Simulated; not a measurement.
# Rh2O4, r2SCAN: a self-consistent calculation at fixed positions

Program: an electronic-structure code (development build), plane waves with its own PAW datasets. The cell is a known structure type with other elements put in, at an estimated volume. It was generated, and needn't be a real material.

## Input

Lengths are in Å, energies in eV and positions fractional. Keys for the starting density, mixing and convergence are left out.

```yaml
crystal:
  lattice:
    - [4.42279961, 0.0, 0.0]
    - [0.0, 4.47308094, 0.0]
    - [0.0, 0.0, 3.0937908]
  atoms:
    - { symbol: Rh, position: [0.0, 0.0, 0.0] }
    - { symbol: Rh, position: [0.5, 0.5, 0.5] }
    - { symbol: O, position: [0.29, 0.31, 0.0] }
    - { symbol: O, position: [0.71, 0.69, 0.0] }
    - { symbol: O, position: [0.79, 0.19, 0.5] }
    - { symbol: O, position: [0.21, 0.81, 0.5] }
kpoints:
  mp_grid: { grid: [4, 4, 6], shift: [0.0, 0.0, 0.0] }
magnetization:
  spin_polarized: false
scf:
  occupations: { method: gaussian, width: 0.032 }
  lower_state_search: "off"
hamiltonian:
  pseudopotentials: { kind: paw }
  xc: r2scan
basis:
  ecutwfc: 500
```

## Result

- Free energy: -15100.0438 eV per cell, -2516.6740 eV per atom (its zero depends on the PAW datasets)
- Energy extrapolated to zero smearing: -15100.0422 eV per cell
- Valence electrons: 58
- k-points at the start of the run: 36
- Spin: not polarised

Electrons near each atom are the smooth valence density's integral over a sphere (radii in Å: Rh 1.40, O 0.95). The spheres may overlap, only waves up to 11 Å⁻¹ are summed, and the values aren't ionic charges.

| Atom | Electrons |
|---|---|
| Rh 1 | 17.05 |
| Rh 2 | 17.05 |
| O 3 | 5.76 |
| O 4 | 5.76 |
| O 5 | 5.76 |
| O 6 | 5.76 |

Long-wave Fourier components of the smooth valence density, as the integral over the cell of the density times exp(-iG·r), in electrons:

| h k l | d, Å | Re | Im |
|---|---|---|---|
| 1 1 0 | 3.145 | 23.3 | 0.00 |
| 1 -1 0 | 3.145 | 23.3 | 0.00 |
| 0 1 1 | 2.545 | 12.3 | 0.00 |
| 0 1 -1 | 2.545 | 12.3 | 0.00 |
| 1 0 1 | 2.535 | 14.1 | 0.00 |
| 1 0 -1 | 2.535 | 14.1 | 0.00 |
| 0 2 0 | 2.236 | 5.61 | 0.00 |
| 2 0 0 | 2.211 | 3.52 | 0.00 |
| 1 1 1 | 2.205 | -12.2 | 0.00 |
| 1 1 -1 | 2.205 | -12.2 | 0.00 |
| 1 -1 1 | 2.205 | 12.2 | 0.00 |
| 1 -1 -1 | 2.205 | 12.2 | 0.00 |
| 1 2 0 | 1.996 | 7.96 | 0.00 |
| 1 -2 0 | 1.996 | -7.96 | 0.00 |

This state isn't known to be the ground state.
